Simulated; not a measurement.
# As4Eu4Se4Ga, r2SCAN: a self-consistent calculation at fixed positions

Program: an electronic-structure code (development build), plane waves with its own PAW datasets. The cell is a known structure type with other elements put in, at an estimated volume. It was generated, and needn't be a real material.

## Input

Lengths are in Å, energies in eV and positions fractional. Keys for the starting density, mixing and convergence are left out.

```yaml
crystal:
  lattice:
    - [0.0, 5.453106, 5.453106]
    - [5.453106, 0.0, 5.453106]
    - [5.453106, 5.453106, 0.0]
  atoms:
    - { symbol: As, position: [0.5985, 0.5985, 0.5985] }
    - { symbol: As, position: [0.2045, 0.5985, 0.5985] }
    - { symbol: As, position: [0.5985, 0.5985, 0.2045] }
    - { symbol: As, position: [0.5985, 0.2045, 0.5985] }
    - { symbol: Eu, position: [0.86367, 0.86367, 0.86367] }
    - { symbol: Eu, position: [0.40899, 0.86367, 0.86367] }
    - { symbol: Eu, position: [0.86367, 0.86367, 0.40899] }
    - { symbol: Eu, position: [0.86367, 0.40899, 0.86367] }
    - { symbol: Se, position: [0.36673, 0.36673, 0.36673] }
    - { symbol: Se, position: [0.89981, 0.36673, 0.36673] }
    - { symbol: Se, position: [0.36673, 0.36673, 0.89981] }
    - { symbol: Se, position: [0.36673, 0.89981, 0.36673] }
    - { symbol: Ga, position: [0.0, 0.0, 0.0] }
kpoints:
  mp_grid: { grid: [3, 3, 3], shift: [0.0, 0.0, 0.0] }
magnetization:
  spin_polarized: false
scf:
  occupations: { method: fermi_dirac }
  lower_state_search: standard
hamiltonian:
  pseudopotentials: { kind: paw }
  xc: r2scan
basis:
  ecutwfc: 500
```

## Result

- Free energy: -80249.0758 eV per cell, -6173.0058 eV per atom (its zero depends on the PAW datasets)
- Energy extrapolated to zero smearing: -80248.7087 eV per cell
- Valence electrons: 205
- k-points at the start of the run: 14 (the crystal's symmetry wasn't imposed)
- Spin: not polarised

Electrons near each atom are the smooth valence density's integral over a sphere (radii in Å: As 1.40, Eu 1.40, Se 1.40, Ga 1.40). The spheres may overlap, only waves up to 11 Å⁻¹ are summed, and the values aren't ionic charges.

| Atom | Electrons |
|---|---|
| As 1 | 14.23 |
| As 2 | 14.23 |
| As 3 | 14.23 |
| As 4 | 14.23 |
| Eu 5 | 14.87 |
| Eu 6 | 14.87 |
| Eu 7 | 14.87 |
| Eu 8 | 14.87 |
| Se 9 | 14.91 |
| Se 10 | 14.91 |
| Se 11 | 14.91 |
| Se 12 | 14.91 |
| Ga 13 | 12.57 |

Long-wave Fourier components of the smooth valence density, as its integral over the cell times exp(-iG·r), in electrons:

| h k l | d, Å | Re | Im |
|---|---|---|---|
| 0 1 0 | 6.297 | -18.3 | 11.9 |
| 1 0 0 | 6.297 | -18.3 | 11.9 |
| 0 0 1 | 6.297 | -18.3 | 11.9 |
| 1 1 1 | 6.297 | -18.3 | -11.9 |
| 0 1 1 | 5.453 | 14.9 | 0.00 |
| 1 0 1 | 5.453 | 14.9 | 0.00 |
| 1 1 0 | 5.453 | 14.9 | 0.00 |
| 1 -1 0 | 3.856 | 17.0 | 0.00 |
| 0 1 -1 | 3.856 | 17.0 | 0.00 |
| 1 0 -1 | 3.856 | 17.0 | 0.00 |
| 1 1 2 | 3.856 | 17.0 | 0.00 |
| 1 2 1 | 3.856 | 17.0 | 0.00 |
| 2 1 1 | 3.856 | 17.0 | 0.00 |
| 0 2 1 | 3.288 | 19.3 | 11.6 |

This state isn't known to be the ground state.
